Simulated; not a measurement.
# Cs2Co2Fe6, r2SCAN: a self-consistent calculation at fixed positions

Program: an electronic-structure code (development build), plane waves with its own PAW datasets. The cell is a known structure type with other elements put in, at an estimated volume. It was generated, and needn't be a real material.

## Input

Lengths are in Å, energies in eV and positions fractional. Keys for the starting density, mixing and convergence are left out.

```yaml
crystal:
  lattice:
    - [6.364064, 0.0, 0.0]
    - [-3.182032, 5.511442, 0.0]
    - [0.0, 0.0, 5.329823]
  atoms:
    - { symbol: Cs, position: [0.3333, 0.6667, 0.75] }
    - { symbol: Cs, position: [0.6666, 0.3333, 0.25] }
    - { symbol: Co, position: [0.0, 0.0, 0.0] }
    - { symbol: Co, position: [0.0, 0.0, 0.5] }
    - { symbol: Fe, position: [0.1545, 0.8455, 0.25] }
    - { symbol: Fe, position: [0.309, 0.1545, 0.75] }
    - { symbol: Fe, position: [0.1545, 0.309, 0.25] }
    - { symbol: Fe, position: [0.8455, 0.1545, 0.75] }
    - { symbol: Fe, position: [0.691, 0.8455, 0.25] }
    - { symbol: Fe, position: [0.8455, 0.691, 0.75] }
kpoints:
  mp_grid: { grid: [3, 3, 4], shift: [0.0, 0.0, 0.5] }
magnetization:
  spin_polarized: false
scf:
  occupations: { method: gaussian, width: 0.0322 }
  lower_state_search: "off"
hamiltonian:
  pseudopotentials: { kind: paw }
  xc: r2scan
basis:
  ecutwfc: 500
```

## Result

- Free energy: -48526.3372 eV per cell, -4852.6337 eV per atom (its zero depends on the PAW datasets)
- Energy extrapolated to zero smearing: -48526.3254 eV per cell
- Valence electrons: 148
- k-points at the start of the run: 8
- Spin: not polarised

Electrons near each atom are the smooth valence density's integral over a sphere (radii in Å: Cs 1.40, Co 1.39, Fe 1.40). The spheres may overlap, only waves up to 11 Å⁻¹ are summed, and the values aren't ionic charges.

| Atom | Electrons |
|---|---|
| Cs 1 | 6.79 |
| Cs 2 | 6.79 |
| Co 3 | 17.84 |
| Co 4 | 17.84 |
| Fe 5 | 15.66 |
| Fe 6 | 15.66 |
| Fe 7 | 15.66 |
| Fe 8 | 15.66 |
| Fe 9 | 15.66 |
| Fe 10 | 15.66 |

Long-wave Fourier components of the smooth valence density, as its integral over the cell times exp(-iG·r), in electrons:

| h k l | d, Å | Re | Im |
|---|---|---|---|
| 0 1 0 | 5.511 | 46.6 | 0.00 |
| 1 0 0 | 5.511 | 46.6 | 0.00 |
| 1 -1 0 | 5.511 | 46.6 | 0.00 |
| 0 1 1 | 3.831 | 10.8 | 0.00 |
| 0 1 -1 | 3.831 | -10.8 | 0.00 |
| 1 0 1 | 3.831 | -10.8 | 0.00 |
| 1 0 -1 | 3.831 | 10.8 | 0.00 |
| 1 -1 1 | 3.831 | 10.8 | 0.00 |
| 1 -1 -1 | 3.831 | -10.8 | 0.00 |
| 1 1 0 | 3.182 | 10.2 | 0.00 |
| 1 -2 0 | 3.182 | 10.2 | 0.00 |
| 2 -1 0 | 3.182 | 10.2 | 0.00 |
| 0 2 0 | 2.756 | -10.1 | 0.00 |
| 2 0 0 | 2.756 | -10.1 | 0.00 |

This state isn't known to be the ground state.
